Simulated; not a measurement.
# Zr2H2Br2, PBE: a self-consistent calculation at fixed positions

Program: an electronic-structure code (development build), plane waves with its own PAW datasets. The cell is a known structure type with other elements put in, then strained and with its atoms displaced. It was generated, and needn't be a real material.

## Input

Lengths are in Å, energies in eV and positions fractional. Keys for the starting density, mixing and convergence are left out.

```yaml
crystal:
  lattice:
    - [4.151901, 0.007443, -0.016558]
    - [0.007443, 4.090386, 0.012241]
    - [-0.027053, 0.02, 6.765814]
  atoms:
    - { symbol: Zr, position: [0.996539, 0.491653, 0.225078] }
    - { symbol: Zr, position: [0.510473, 0.025141, 0.767027] }
    - { symbol: H, position: [0.984474, 0.994732, 0.985061] }
    - { symbol: H, position: [0.519395, 0.439366, 0.997355] }
    - { symbol: Br, position: [0.005711, 0.49779, 0.64059] }
    - { symbol: Br, position: [0.463695, 0.045134, 0.353212] }
kpoints:
  mp_grid: { grid: [4, 5, 3], shift: [0.5, 0.0, 0.0] }
magnetization:
  spin_polarized: false
scf:
  occupations: { method: fermi_dirac, width: 0.0225 }
  lower_state_search: "off"
hamiltonian:
  pseudopotentials: { kind: paw }
  xc: pbe
basis:
  ecutwfc: 420
```

## Result

- Free energy: -13965.6963 eV per cell, -2327.6160 eV per atom (its zero depends on the PAW datasets)
- Energy extrapolated to zero smearing: -13965.6895 eV per cell
- Valence electrons: 40
- k-points at the start of the run: 30
- Spin: not polarised

Electrons near each atom are the smooth valence density's integral over a sphere (radii in Å: Zr 1.40, H 0.66, Br 1.40). The spheres may overlap, only waves up to 11 Å⁻¹ are summed, and the values aren't ionic charges.

| Atom | Electrons |
|---|---|
| Zr 1 | 9.81 |
| Zr 2 | 9.81 |
| H 3 | 0.57 |
| H 4 | 0.58 |
| Br 5 | 6.14 |
| Br 6 | 6.15 |

Long-wave Fourier components of the smooth valence density, as its integral over the cell times exp(-iG·r), in electrons:

| h k l | d, Å | Re | Im |
|---|---|---|---|
| 0 0 1 | 6.766 | -2.61 | 0.03 |
| 1 0 0 | 4.152 | 0.12 | -0.27 |
| 0 1 0 | 4.090 | -0.20 | -3.27 |
| 1 0 -1 | 3.551 | 1.07 | 8.95 |
| 1 0 1 | 3.526 | -0.74 | -7.21 |
| 0 1 1 | 3.510 | -0.13 | 8.28 |
| 0 1 -1 | 3.491 | -0.05 | -7.84 |
| 0 0 2 | 3.383 | -12.8 | -0.50 |
| 1 1 0 | 2.919 | -15.2 | 1.35 |
| 1 -1 0 | 2.909 | -15.0 | -1.81 |
| 1 -1 -1 | 2.682 | 2.79 | 0.42 |
| 1 1 -1 | 2.682 | 4.25 | -0.01 |
| 1 1 1 | 2.679 | 1.26 | 0.42 |
| 1 -1 1 | 2.663 | 2.21 | 0.17 |

This state isn't known to be the ground state.
